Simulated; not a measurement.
# TaTm, PBE: a self-consistent calculation at fixed positions

Program: an electronic-structure code (development build), plane waves with its own PAW datasets. The cell is a known structure type with other elements put in, then strained and with its atoms displaced. It was generated, and needn't be a real material.

## Input

Lengths are in Å, energies in eV and positions fractional. Keys for the starting density, mixing and convergence are left out.

```yaml
crystal:
  lattice:
    - [3.359069, 0.070099, 0.076968]
    - [0.070099, 3.363673, -0.01144]
    - [0.076968, -0.01144, 3.394346]
  atoms:
    - { symbol: Ta, position: [0.508621, 0.497558, 0.505411] }
    - { symbol: Tm, position: [0.976597, 0.984641, 0.002687] }
kpoints:
  mp_grid: { grid: [5, 5, 5], shift: [0.0, 0.5, 0.0] }
magnetization:
  spin_polarized: false
scf:
  occupations: { method: fermi_dirac }
  lower_state_search: "off"
hamiltonian:
  pseudopotentials: { kind: paw }
  xc: pbe
basis:
  ecutwfc: 420
```

## Result

- Free energy: -22841.9350 eV per cell, -11420.9675 eV per atom (its zero depends on the PAW datasets)
- Energy extrapolated to zero smearing: -22841.8188 eV per cell
- Valence electrons: 36
- k-points at the start of the run: 63
- Spin: not polarised

Electrons near each atom are the smooth valence density's integral over a sphere (radii in Å: Ta 1.40, Tm 1.40). The spheres may overlap, only waves up to 11 Å⁻¹ are summed, and the values aren't ionic charges.

| Atom | Electrons |
|---|---|
| Ta 1 | 11.28 |
| Tm 2 | 21.38 |

Long-wave Fourier components of the smooth valence density, as its integral over the cell times exp(-iG·r), in electrons:

| h k l | d, Å | Re | Im |
|---|---|---|---|
| 0 0 1 | 3.392 | 9.38 | -0.03 |
| 0 1 0 | 3.361 | 9.29 | 1.51 |
| 1 0 0 | 3.354 | 9.19 | 2.87 |
| 1 0 1 | 2.442 | 18.5 | 1.34 |
| 1 1 0 | 2.426 | 18.1 | 3.10 |
| 0 1 -1 | 2.397 | 18.2 | 1.77 |
| 0 1 1 | 2.378 | 18.1 | 0.98 |
| 1 0 -1 | 2.332 | 17.6 | 2.07 |
| 1 -1 0 | 2.326 | 17.7 | 0.35 |
| 1 1 1 | 1.999 | 7.81 | 2.83 |
| 1 -1 1 | 1.953 | 8.02 | 0.71 |
| 1 1 -1 | 1.948 | 7.62 | 2.91 |
| 1 -1 -1 | 1.886 | 7.83 | 0.84 |
| 0 0 2 | 1.696 | 11.9 | -0.49 |

This state isn't known to be the ground state.
